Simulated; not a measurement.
# Cl8Ga4O4, PBE: a self-consistent calculation at fixed positions

Program: an electronic-structure code (development build), plane waves with its own PAW datasets. The cell is a known structure type with other elements put in, at an estimated volume. It was generated, and needn't be a real material.

## Input

Lengths are in Å, energies in eV and positions fractional. Keys for the starting density, mixing and convergence are left out.

```yaml
crystal:
  lattice:
    - [6.009493, 0.0, 0.0]
    - [2.418926, 7.756757, 0.0]
    - [1.256318, 1.476083, 7.960911]
  atoms:
    - { symbol: Cl, position: [0.43066, 0.71593, 0.10029] }
    - { symbol: Cl, position: [0.56934, 0.28407, 0.89971] }
    - { symbol: Cl, position: [0.87425, 0.87701, 0.2133] }
    - { symbol: Cl, position: [0.12575, 0.12299, 0.7867] }
    - { symbol: Ga, position: [0.10898, 0.68544, 0.10997] }
    - { symbol: Ga, position: [0.89102, 0.31456, 0.89003] }
    - { symbol: Cl, position: [0.28644, 0.11746, 0.32896] }
    - { symbol: Cl, position: [0.71356, 0.88254, 0.67104] }
    - { symbol: Cl, position: [0.74308, 0.33492, 0.42029] }
    - { symbol: Cl, position: [0.25692, 0.66508, 0.57971] }
    - { symbol: Ga, position: [0.02172, 0.32315, 0.24929] }
    - { symbol: Ga, position: [0.97828, 0.67685, 0.75071] }
    - { symbol: O, position: [0.1017, 0.499, 0.2232] }
    - { symbol: O, position: [0.8983, 0.501, 0.7768] }
    - { symbol: O, position: [0.0475, 0.6963, 0.9248] }
    - { symbol: O, position: [0.9525, 0.3037, 0.0752] }
kpoints:
  mp_grid: { grid: [3, 3, 3], shift: [0.0, 0.0, 0.0] }
magnetization:
  spin_polarized: false
scf:
  occupations: { method: fermi_dirac }
  lower_state_search: "off"
hamiltonian:
  pseudopotentials: { kind: paw }
  xc: pbe
basis:
  ecutwfc: 420
```

## Result

- Free energy: -26031.2235 eV per cell, -1626.9515 eV per atom (its zero depends on the PAW datasets)
- Energy extrapolated to zero smearing: -26030.7866 eV per cell
- Valence electrons: 132
- k-points at the start of the run: 14
- Spin: not polarised

Electrons near each atom are the smooth valence density's integral over a sphere (radii in Å: Cl 1.28, Ga 1.40, O 0.95). The spheres may overlap, only waves up to 11 Å⁻¹ are summed, and the values aren't ionic charges.

| Atom | Electrons |
|---|---|
| Cl 1 | 6.28 |
| Cl 2 | 6.28 |
| Cl 3 | 6.28 |
| Cl 4 | 6.28 |
| Ga 5 | 15.10 |
| Ga 6 | 15.10 |
| Cl 7 | 6.27 |
| Cl 8 | 6.27 |
| Cl 9 | 6.28 |
| Cl 10 | 6.28 |
| Ga 11 | 15.12 |
| Ga 12 | 15.12 |
| O 13 | 5.99 |
| O 14 | 5.99 |
| O 15 | 6.01 |
| O 16 | 6.01 |

Long-wave Fourier components of the smooth valence density, as its integral over the cell times exp(-iG·r), in electrons:

| h k l | d, Å | Re | Im |
|---|---|---|---|
| 0 0 1 | 7.961 | 26.9 | 0.00 |
| 0 1 0 | 7.627 | -26.2 | 0.00 |
| 0 1 1 | 6.090 | -20.3 | 0.00 |
| 1 0 0 | 5.711 | 54.2 | 0.00 |
| 1 1 0 | 5.325 | -8.10 | 0.00 |
| 0 1 -1 | 5.065 | -1.88 | 0.00 |
| 1 1 1 | 4.947 | -1.72 | 0.00 |
| 1 0 1 | 4.865 | 3.12 | 0.00 |
| 1 0 -1 | 4.445 | 34.4 | 0.00 |
| 1 -1 0 | 4.068 | -35.0 | 0.00 |
| 1 1 -1 | 4.041 | 8.83 | 0.00 |
| 0 0 2 | 3.981 | -25.9 | 0.00 |
| 0 1 2 | 3.826 | 35.7 | 0.00 |
| 0 2 0 | 3.813 | -35.4 | 0.00 |

This state isn't known to be the ground state.
